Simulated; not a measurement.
# Bi2Cd4, a composed functional: a self-consistent calculation at fixed positions

Program: an electronic-structure code (development build), plane waves with its own PAW datasets. The cell is a known structure type with other elements put in, at an estimated volume. It was generated, and needn't be a real material.

## Input

Lengths are in Å, energies in eV and positions fractional. Keys for the starting density, mixing and convergence are left out.

```yaml
crystal:
  lattice:
    - [3.844129, 0.0, 0.0]
    - [-1.922065, 3.329116, 0.0]
    - [0.0, 0.0, 12.39369]
  atoms:
    - { symbol: Bi, position: [0.33333, 0.66667, 0.0] }
    - { symbol: Bi, position: [0.66666, 0.33333, 0.5] }
    - { symbol: Cd, position: [0.33333, 0.66667, 0.375] }
    - { symbol: Cd, position: [0.66666, 0.33333, 0.875] }
    - { symbol: Cd, position: [0.0, 0.0, 0.625] }
    - { symbol: Cd, position: [0.0, 0.0, 0.125] }
kpoints:
  mp_grid: { grid: [5, 5, 2], shift: [0.0, 0.0, 0.0] }
magnetization:
  spin_polarized: false
scf:
  occupations: { method: fermi_dirac, width: 0.0155 }
  lower_state_search: "off"
hamiltonian:
  pseudopotentials: { kind: paw }
  xc:
    exchange: { pbe: { weight: 1.0, kappa: 0.465, mu: 0.1666 } }
    correlation: { pbe: { weight: 1.0, beta: 0.0697 } }
basis:
  ecutwfc: 420
```

## Result

- Free energy: -57387.9594 eV per cell, -9564.6599 eV per atom (its zero depends on the PAW datasets)
- Energy extrapolated to zero smearing: -57387.9583 eV per cell
- Valence electrons: 110
- k-points at the start of the run: 10
- Spin: not polarised

Electrons near each atom are the smooth valence density's integral over a sphere (radii in Å: Bi 1.40, Cd 1.40). The spheres may overlap, only waves up to 11 Å⁻¹ are summed, and the values aren't ionic charges.

| Atom | Electrons |
|---|---|
| Bi 1 | 13.18 |
| Bi 2 | 13.18 |
| Cd 3 | 18.85 |
| Cd 4 | 18.85 |
| Cd 5 | 18.85 |
| Cd 6 | 18.85 |

Long-wave Fourier components of the smooth valence density, as its integral over the cell times exp(-iG·r), in electrons:

| h k l | d, Å | Re | Im |
|---|---|---|---|
| 0 0 2 | 6.197 | 25.2 | 0.00 |
| 1 0 0 | 3.329 | 5.57 | 0.00 |
| 1 -1 0 | 3.329 | 5.57 | 0.00 |
| 0 1 0 | 3.329 | 5.57 | 0.00 |
| 1 0 1 | 3.215 | -17.1 | 2.52 |
| 1 0 -1 | 3.215 | 17.1 | 2.52 |
| 1 -1 1 | 3.215 | 17.1 | -2.52 |
| 1 -1 -1 | 3.215 | -17.1 | -2.52 |
| 0 1 1 | 3.215 | 17.1 | -2.52 |
| 0 1 -1 | 3.215 | -17.1 | -2.52 |
| 0 0 4 | 3.098 | -38.4 | -0.01 |
| 0 1 2 | 2.933 | -7.66 | -39.6 |
| 0 1 -2 | 2.933 | -7.66 | 39.6 |
| 1 0 2 | 2.933 | -7.66 | -39.6 |

This state isn't known to be the ground state.
